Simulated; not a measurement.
# Cd2Ti2O6, r2SCAN: a self-consistent calculation at fixed positions

Program: an electronic-structure code (development build), plane waves with its own PAW datasets. The cell is disordered. It was generated, and needn't be a real material.

## Input

Lengths are in Å, energies in eV and positions fractional. Keys for the starting density, mixing and convergence are left out.

```yaml
crystal:
  lattice:
    - [4.409605, 0.801337, -0.547361]
    - [-0.637379, 4.872624, -0.840542]
    - [-0.760582, -0.374442, 5.688231]
  atoms:
    - { symbol: Cd, position: [0.173088, 0.382282, 0.27051] }
    - { symbol: Cd, position: [0.415341, 0.406243, 0.77573] }
    - { symbol: Ti, position: [0.117764, 0.885572, 0.611288] }
    - { symbol: Ti, position: [0.693394, 0.988078, 0.042982] }
    - { symbol: O, position: [0.337412, 0.704739, 0.111021] }
    - { symbol: O, position: [0.839274, 0.611704, 0.764949] }
    - { symbol: O, position: [0.741708, 0.64406, 0.278646] }
    - { symbol: O, position: [0.977306, 0.303936, 0.85788] }
    - { symbol: O, position: [0.464149, 0.04191, 0.424961] }
    - { symbol: O, position: [0.709881, 0.304144, 0.429558] }
kpoints:
  mp_grid: { grid: [4, 4, 4], shift: [0.0, 0.5, 0.0] }
magnetization:
  spin_polarized: false
scf:
  occupations: { method: cold, width: 0.2653 }
  lower_state_search: "off"
hamiltonian:
  pseudopotentials: { kind: paw }
  xc: r2scan
basis:
  ecutwfc: 500
```

## Result

- Free energy: -24941.7579 eV per cell, -2494.1758 eV per atom (its zero depends on the PAW datasets)
- Energy extrapolated to zero smearing: -24941.7701 eV per cell
- Valence electrons: 100
- k-points at the start of the run: 32
- Spin: not polarised

Electrons near each atom are the smooth valence density's integral over a sphere (radii in Å: Cd 1.40, Ti 1.40, O 0.95). The spheres may overlap, only waves up to 11 Å⁻¹ are summed, and the values aren't ionic charges.

| Atom | Electrons |
|---|---|
| Cd 1 | 18.87 |
| Cd 2 | 18.86 |
| Ti 3 | 10.47 |
| Ti 4 | 10.47 |
| O 5 | 5.49 |
| O 6 | 5.50 |
| O 7 | 5.48 |
| O 8 | 5.54 |
| O 9 | 5.49 |
| O 10 | 5.44 |

Long-wave Fourier components of the smooth valence density, as the integral over the cell of the density times exp(-iG·r), in electrons:

| h k l | d, Å | Re | Im |
|---|---|---|---|
| 0 0 1 | 5.437 | -0.12 | -0.32 |
| 0 1 0 | 4.870 | -17.2 | -12.3 |
| 1 0 0 | 4.359 | -4.37 | -10.5 |
| 0 1 -1 | 4.060 | -1.50 | 4.09 |
| 1 0 -1 | 3.917 | -2.84 | 10.2 |
| 1 1 -1 | 3.321 | 1.63 | -15.7 |
| 0 1 1 | 3.309 | -2.16 | 0.11 |
| 1 1 0 | 3.271 | -7.30 | 13.9 |
| 1 -1 0 | 3.225 | 7.68 | 8.12 |
| 1 0 1 | 3.046 | -4.15 | 0.77 |
| 1 -1 -1 | 2.840 | -16.6 | 7.30 |
| 0 0 2 | 2.718 | -20.3 | 5.96 |
| 1 -1 1 | 2.712 | 19.2 | 28.6 |
| 1 0 -2 | 2.623 | 1.97 | 18.0 |

This state isn't known to be the ground state.
